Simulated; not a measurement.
# Ga6Pt6Mn6, a composed functional: a self-consistent calculation at fixed positions

Program: an electronic-structure code (development build), plane waves with its own PAW datasets. The cell is a slab in vacuum. It was generated, and needn't be a real material.

## Input

Lengths are in Å, energies in eV and positions fractional. Keys for the starting density, mixing and convergence are left out.

```yaml
crystal:
  lattice:
    - [5.510494, 0.0, 0.0]
    - [-0.137826, 4.43898, 0.0]
    - [0.0, 0.0, 27.35002508]
  atoms:
    - { symbol: Ga, position: [0.713948, 0.913462, 0.39631615] }
    - { symbol: Ga, position: [0.671595, 0.440609, 0.54606235] }
    - { symbol: Ga, position: [0.699026, 0.904999, 0.685126] }
    - { symbol: Ga, position: [0.240483, 0.394667, 0.34642986] }
    - { symbol: Ga, position: [0.215998, 0.930219, 0.50053155] }
    - { symbol: Ga, position: [0.168571, 0.362278, 0.63558127] }
    - { symbol: Pt, position: [0.194432, 0.937944, 0.40888119] }
    - { symbol: Pt, position: [0.223461, 0.453924, 0.54722242] }
    - { symbol: Pt, position: [0.181863, 0.921178, 0.68921418] }
    - { symbol: Pt, position: [0.743358, 0.424048, 0.36159544] }
    - { symbol: Pt, position: [0.720164, 0.941677, 0.49451634] }
    - { symbol: Pt, position: [0.665025, 0.366149, 0.63706804] }
    - { symbol: Mn, position: [0.029292, 0.967344, 0.31232326] }
    - { symbol: Mn, position: [0.925698, 0.364976, 0.44871736] }
    - { symbol: Mn, position: [0.997502, 0.903327, 0.59321532] }
    - { symbol: Mn, position: [0.50049, 0.922182, 0.31078582] }
    - { symbol: Mn, position: [0.461008, 0.385433, 0.44539091] }
    - { symbol: Mn, position: [0.45466, 0.912475, 0.59571802] }
kpoints:
  mp_grid: { grid: [3, 4, 1], shift: [0.5, 0.0, 0.0] }
magnetization:
  spin_polarized: false
scf:
  occupations: { method: gaussian, width: 0.0336 }
  lower_state_search: "off"
hamiltonian:
  pseudopotentials: { kind: paw }
  xc: { exchange: slater, correlation: lda }
efield:
  axis: 3
  dipole_correction: true
  amplitude: 0.122
basis:
  ecutwfc: 420
```

## Result

- Free energy: -118747.7342 eV per cell, -6597.0963 eV per atom (its zero depends on the PAW datasets)
- Energy extrapolated to zero smearing: -118747.7148 eV per cell
- Valence electrons: 276
- k-points at the start of the run: 7
- Spin: not polarised

Electrons near each atom are the smooth valence density's integral over a sphere (radii in Å: Ga 1.40, Pt 1.40, Mn 1.40). The spheres may overlap, only waves up to 11 Å⁻¹ are summed, and the values aren't ionic charges.

| Atom | Electrons |
|---|---|
| Ga 1 | 12.41 |
| Ga 2 | 12.23 |
| Ga 3 | 11.97 |
| Ga 4 | 12.07 |
| Ga 5 | 12.24 |
| Ga 6 | 12.25 |
| Pt 7 | 16.96 |
| Pt 8 | 17.12 |
| Pt 9 | 16.79 |
| Pt 10 | 17.01 |
| Pt 11 | 16.98 |
| Pt 12 | 17.01 |
| Mn 13 | 14.16 |
| Mn 14 | 14.40 |
| Mn 15 | 14.31 |
| Mn 16 | 14.08 |
| Mn 17 | 14.26 |
| Mn 18 | 14.36 |

Long-wave Fourier components of the smooth valence density, as the integral over the cell of the density times exp(-iG·r), in electrons:

| h k l | d, Å | Re | Im |
|---|---|---|---|
| 0 0 1 | 27.350 | -201 | -2.44 |
| 0 0 2 | 13.675 | 46.0 | 1.89 |
| 0 0 3 | 9.117 | 54.3 | 1.08 |
| 0 0 4 | 6.838 | -46.1 | -2.71 |
| 1 0 0 | 5.508 | -0.71 | -3.57 |
| 0 0 5 | 5.470 | -8.75 | 0.01 |
| 1 0 1 | 5.399 | 6.00 | 0.69 |
| 1 0 -1 | 5.399 | -2.85 | 1.01 |
| 1 0 2 | 5.109 | -10.4 | 5.37 |
| 1 0 -2 | 5.109 | 4.96 | 0.25 |
| 1 0 3 | 4.714 | 11.5 | -6.14 |
| 1 0 -3 | 4.714 | -7.51 | 4.04 |
| 0 0 6 | 4.558 | 27.3 | 5.37 |
| 0 1 0 | 4.439 | 31.9 | -2.19 |

This state isn't known to be the ground state. Spin polarisation was switched off, and a magnetic state may lie much lower.
